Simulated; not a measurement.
# Cs2PbCl6, PBE with spin-orbit coupling: a self-consistent calculation at fixed positions

Program: an electronic-structure code (development build), plane waves with its own PAW datasets. The cell is a known structure type with other elements put in, then strained and with its atoms displaced. It was generated, and needn't be a real material.

## Input

Lengths are in Å, energies in eV and positions fractional. Keys for the starting density, mixing and convergence are left out.

```yaml
crystal:
  lattice:
    - [0.051178, 4.971548, 5.027953]
    - [4.978459, -0.110638, 5.189769]
    - [4.9433, 5.098205, -0.075479]
  atoms:
    - { symbol: Cs, position: [0.275713, 0.257599, 0.229046] }
    - { symbol: Cs, position: [0.79045, 0.745867, 0.732263] }
    - { symbol: Pb, position: [0.013639, 0.005276, 0.999982] }
    - { symbol: Cl, position: [0.783772, 0.236581, 0.246605] }
    - { symbol: Cl, position: [0.227859, 0.766295, 0.253931] }
    - { symbol: Cl, position: [0.2243, 0.771601, 0.749001] }
    - { symbol: Cl, position: [0.767392, 0.22335, 0.738094] }
    - { symbol: Cl, position: [0.243541, 0.221716, 0.759236] }
    - { symbol: Cl, position: [0.805502, 0.715008, 0.221795] }
kpoints:
  mp_grid: { grid: [3, 3, 3], shift: [0.5, 0.5, 0.0] }
magnetization:
  noncollinear: true
  spin_orbit: true
scf:
  occupations: { method: methfessel_paxton, width: 0.1978 }
hamiltonian:
  pseudopotentials: { kind: paw_fr }
  xc: pbe
basis:
  ecutwfc: 420
```

## Result

- Free energy: -29782.5256 eV per cell, -3309.1695 eV per atom (its zero depends on the PAW datasets)
- Energy extrapolated to zero smearing: -29782.5256 eV per cell
- Valence electrons: 74
- k-points at the start of the run: 14
- Spin: spinor wavefunctions, with every site's spin moment under 0.01 μB

Electrons near each atom are the smooth valence density's integral over a sphere (radii in Å: Cs 1.40, Pb 1.40, Cl 1.28). The spheres may overlap, only waves up to 11 Å⁻¹ are summed, and the values aren't ionic charges.

| Atom | Electrons |
|---|---|
| Cs 1 | 6.70 |
| Cs 2 | 6.71 |
| Pb 3 | 12.28 |
| Cl 4 | 6.26 |
| Cl 5 | 6.28 |
| Cl 6 | 6.27 |
| Cl 7 | 6.21 |
| Cl 8 | 6.31 |
| Cl 9 | 6.21 |

Long-wave Fourier components of the smooth valence density, as the integral over the cell of the density times exp(-iG·r), in electrons:

| h k l | d, Å | Re | Im |
|---|---|---|---|
| 0 1 0 | 5.951 | 13.6 | -0.31 |
| 0 0 1 | 5.896 | 12.4 | 0.10 |
| 1 1 1 | 5.787 | 10.1 | -1.10 |
| 1 0 0 | 5.708 | 17.7 | -1.39 |
| 1 1 0 | 5.142 | 10.4 | 0.76 |
| 1 0 1 | 5.086 | 9.79 | -1.53 |
| 0 1 1 | 4.935 | 9.50 | 1.90 |
| 0 1 -1 | 3.703 | 8.27 | -3.10 |
| 1 2 1 | 3.591 | 8.08 | -3.38 |
| 1 1 2 | 3.548 | 7.74 | -0.09 |
| 1 -1 0 | 3.535 | 7.73 | -4.76 |
| 2 1 1 | 3.535 | 7.36 | -5.00 |
| 1 0 -1 | 3.530 | 8.13 | -1.33 |
| 1 2 0 | 3.140 | 8.07 | -1.46 |

This state isn't known to be the ground state.
